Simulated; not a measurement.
# S3CsPb, a composed functional: a self-consistent calculation at fixed positions

Program: an electronic-structure code (development build), plane waves with its own PAW datasets. The cell is a known structure type with other elements put in, at an estimated volume. It was generated, and needn't be a real material.

## Input

Lengths are in Å, energies in eV and positions fractional. Keys for the starting density, mixing and convergence are left out.

```yaml
crystal:
  lattice:
    - [5.345154, 0.0, 0.0]
    - [0.0, 5.345154, 0.0]
    - [0.0, 0.0, 5.345154]
  atoms:
    - { symbol: S, position: [0.0, 0.5, 0.5] }
    - { symbol: S, position: [0.5, 0.0, 0.5] }
    - { symbol: S, position: [0.5, 0.5, 0.0] }
    - { symbol: Cs, position: [0.0, 0.0, 0.0] }
    - { symbol: Pb, position: [0.5, 0.5, 0.5] }
kpoints:
  mp_grid: { grid: [2, 2, 2], shift: [0, 0, 0] }
magnetization:
  spin_polarized: false
scf:
  occupations: { method: fermi_dirac }
hamiltonian:
  pseudopotentials: { kind: paw }
  xc:
    exchange: pbe
    correlation: pbe
    exx: { coeff: 0.303, omega: 0.21 }
basis:
  ecutwfc: 420
```

## Result

The hybrid ran on the mesh above. Its free energy and density were then corrected to a 4×4×4 mesh, by adding the change that a PBE run showed between the two meshes.

- Free energy: -20295.7514 eV per cell, -4059.1503 eV per atom (its zero depends on the PAW datasets)
- Valence electrons: 41
- k-points at the start of the run: 4
- Spin: not polarised

Electrons near each atom are the smooth valence density's integral over a sphere (radii in Å: S 1.32, Cs 1.40, Pb 1.40). The spheres may overlap, only waves up to 11 Å⁻¹ are summed, and the values aren't ionic charges.

| Atom | Electrons |
|---|---|
| S 1 | 5.13 |
| S 2 | 5.13 |
| S 3 | 5.13 |
| Cs 4 | 6.69 |
| Pb 5 | 11.92 |

Long-wave Fourier components of the smooth valence density, as its integral over the cell times exp(-iG·r), in electrons:

| h k l | d, Å | Re | Im |
|---|---|---|---|
| 0 0 1 | 5.345 | -9.51 | 0.00 |
| 0 1 0 | 5.345 | -9.51 | 0.00 |
| 1 0 0 | 5.345 | -9.51 | 0.00 |
| 0 1 1 | 3.780 | 9.74 | 0.00 |
| 0 1 -1 | 3.780 | 9.74 | 0.00 |
| 1 0 1 | 3.780 | 9.74 | 0.00 |
| 1 0 -1 | 3.780 | 9.74 | 0.00 |
| 1 1 0 | 3.780 | 9.74 | 0.00 |
| 1 -1 0 | 3.780 | 9.74 | 0.00 |
| 1 1 1 | 3.086 | 3.65 | 0.00 |
| 1 1 -1 | 3.086 | 3.65 | 0.00 |
| 1 -1 1 | 3.086 | 3.65 | 0.00 |
| 1 -1 -1 | 3.086 | 3.65 | 0.00 |
| 0 0 2 | 2.673 | 15.0 | 0.00 |

This state isn't known to be the ground state.
